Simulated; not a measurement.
# F6YCs2Na, PBE: a self-consistent calculation at fixed positions

Program: an electronic-structure code (development build), plane waves with its own PAW datasets. The cell is strained, with displaced atoms. It was generated, and needn't be a real material.

## Input

Lengths are in Å, energies in eV and positions fractional. Keys for the starting density, mixing and convergence are left out.

```yaml
crystal:
  lattice:
    - [-0.054436, 4.558847, 4.533071]
    - [4.480411, 0.004075, 4.47456]
    - [4.562591, 4.582516, -0.078105]
  atoms:
    - { symbol: F, position: [0.742523, 0.257926, 0.248017] }
    - { symbol: F, position: [0.240404, 0.743884, 0.248988] }
    - { symbol: F, position: [0.224939, 0.760469, 0.732121] }
    - { symbol: F, position: [0.731705, 0.234002, 0.75518] }
    - { symbol: F, position: [0.242172, 0.243352, 0.7494] }
    - { symbol: F, position: [0.745568, 0.771913, 0.241858] }
    - { symbol: "Y", position: [0.003193, 0.012785, 0.997467] }
    - { symbol: Cs, position: [0.26957, 0.232974, 0.239959] }
    - { symbol: Cs, position: [0.763181, 0.730423, 0.733981] }
    - { symbol: Na, position: [0.513322, 0.508495, 0.490123] }
kpoints:
  mp_grid: { grid: [4, 4, 4], shift: [0.5, 0.5, 0.0] }
magnetization:
  spin_polarized: false
scf:
  occupations: { method: fermi_dirac, width: 0.0172 }
  lower_state_search: "off"
hamiltonian:
  pseudopotentials: { kind: paw }
  xc: pbe
basis:
  ecutwfc: 420
```

## Result

- Free energy: -21542.9869 eV per cell, -2154.2987 eV per atom (its zero depends on the PAW datasets)
- Energy extrapolated to zero smearing: -21542.9869 eV per cell
- Valence electrons: 80
- k-points at the start of the run: 32
- Spin: not polarised

Electrons near each atom are the smooth valence density's integral over a sphere (radii in Å: F 0.96, Y 1.40, Cs 1.40, Na 1.40). The spheres may overlap, only waves up to 11 Å⁻¹ are summed, and the values aren't ionic charges.

| Atom | Electrons |
|---|---|
| F 1 | 6.70 |
| F 2 | 6.70 |
| F 3 | 6.69 |
| F 4 | 6.69 |
| F 5 | 6.71 |
| F 6 | 6.70 |
| Y 7 | 8.87 |
| Cs 8 | 6.70 |
| Cs 9 | 6.70 |
| Na 10 | 8.44 |

Long-wave Fourier components of the smooth valence density, as its integral over the cell times exp(-iG·r), in electrons:

| h k l | d, Å | Re | Im |
|---|---|---|---|
| 0 0 1 | 5.329 | -0.15 | -0.40 |
| 1 0 0 | 5.292 | 0.43 | 0.60 |
| 1 1 1 | 5.208 | -0.14 | -0.15 |
| 0 1 0 | 5.201 | 1.70 | -0.24 |
| 1 0 1 | 4.569 | 16.9 | 2.03 |
| 0 1 1 | 4.547 | 17.3 | -2.10 |
| 1 1 0 | 4.541 | 16.9 | 0.82 |
| 1 0 -1 | 3.263 | 7.79 | -1.91 |
| 1 1 2 | 3.232 | 8.11 | -2.19 |
| 0 1 -1 | 3.228 | 7.88 | -2.58 |
| 2 1 1 | 3.214 | 7.71 | -2.65 |
| 1 -1 0 | 3.213 | 7.74 | -2.39 |
| 1 2 1 | 3.166 | 7.27 | 1.79 |
| 0 1 2 | 2.771 | -0.80 | -0.58 |

This state isn't known to be the ground state.
